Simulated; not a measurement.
# P2Tl2O8, PBE: a self-consistent calculation at fixed positions

Program: an electronic-structure code (development build), plane waves with its own PAW datasets. The cell is a slab in vacuum. It was generated, and needn't be a real material.

## Input

Lengths are in Å, energies in eV and positions fractional. Keys for the starting density, mixing and convergence are left out.

```yaml
crystal:
  lattice:
    - [4.905931, 0.0, 0.0]
    - [0.00236, -7.167826, 0.0]
    - [0.0, 0.0, 12.625997]
  atoms:
    - { symbol: P, position: [0.309182, 0.748985, 0.053889] }
    - { symbol: P, position: [0.31464, 0.250378, 0.309497] }
    - { symbol: Tl, position: [0.814979, 0.001805, 0.179365] }
    - { symbol: Tl, position: [0.81341, 0.496509, 0.178636] }
    - { symbol: O, position: [0.614008, 0.747691, 0.096744] }
    - { symbol: O, position: [0.015308, 0.245099, 0.26423] }
    - { symbol: O, position: [0.68999, 0.253513, 0.072254] }
    - { symbol: O, position: [0.923862, 0.75017, 0.282372] }
    - { symbol: O, position: [0.145162, 0.933853, 0.089063] }
    - { symbol: O, position: [0.481849, 0.432104, 0.27243] }
    - { symbol: O, position: [0.475392, 0.068959, 0.263429] }
    - { symbol: O, position: [0.140331, 0.572444, 0.091407] }
kpoints:
  mp_grid: { grid: [4, 3, 1], shift: [0.0, 0.5, 0.0] }
magnetization:
  spin_polarized: false
scf:
  occupations: { method: fermi_dirac, width: 0.0204 }
  lower_state_search: "off"
hamiltonian:
  pseudopotentials: { kind: paw }
  xc: pbe
basis:
  ecutwfc: 420
```

## Result

- Free energy: -28927.6978 eV per cell, -2410.6415 eV per atom (its zero depends on the PAW datasets)
- Energy extrapolated to zero smearing: -28927.6971 eV per cell
- Valence electrons: 84
- k-points at the start of the run: 7
- Spin: not polarised

Electrons near each atom are the smooth valence density's integral over a sphere (radii in Å: P 1.39, Tl 1.40, O 0.95). The spheres may overlap, only waves up to 11 Å⁻¹ are summed, and the values aren't ionic charges.

| Atom | Electrons |
|---|---|
| P 1 | 7.31 |
| P 2 | 7.21 |
| Tl 3 | 11.43 |
| Tl 4 | 11.43 |
| O 5 | 5.78 |
| O 6 | 5.81 |
| O 7 | 5.36 |
| O 8 | 5.37 |
| O 9 | 5.77 |
| O 10 | 5.77 |
| O 11 | 5.76 |
| O 12 | 5.81 |

Long-wave Fourier components of the smooth valence density, as its integral over the cell times exp(-iG·r), in electrons:

| h k l | d, Å | Re | Im |
|---|---|---|---|
| 0 0 1 | 12.626 | 30.5 | -64.0 |
| 0 1 0 | 7.168 | 0.03 | -0.32 |
| 0 0 2 | 6.313 | -24.9 | -30.9 |
| 0 1 1 | 6.233 | -3.67 | 7.70 |
| 0 1 -1 | 6.233 | 3.99 | 7.88 |
| 1 0 0 | 4.906 | 5.48 | 13.0 |
| 0 1 2 | 4.737 | 7.97 | 9.45 |
| 0 1 -2 | 4.737 | -8.56 | 10.1 |
| 1 0 1 | 4.573 | 15.4 | 0.82 |
| 1 0 -1 | 4.573 | -9.43 | 10.9 |
| 0 0 3 | 4.209 | -7.25 | 1.62 |
| 1 1 0 | 4.049 | 2.00 | 3.92 |
| 1 -1 0 | 4.048 | -1.34 | -4.98 |
| 1 0 2 | 3.874 | 8.08 | -15.1 |

This state isn't known to be the ground state.
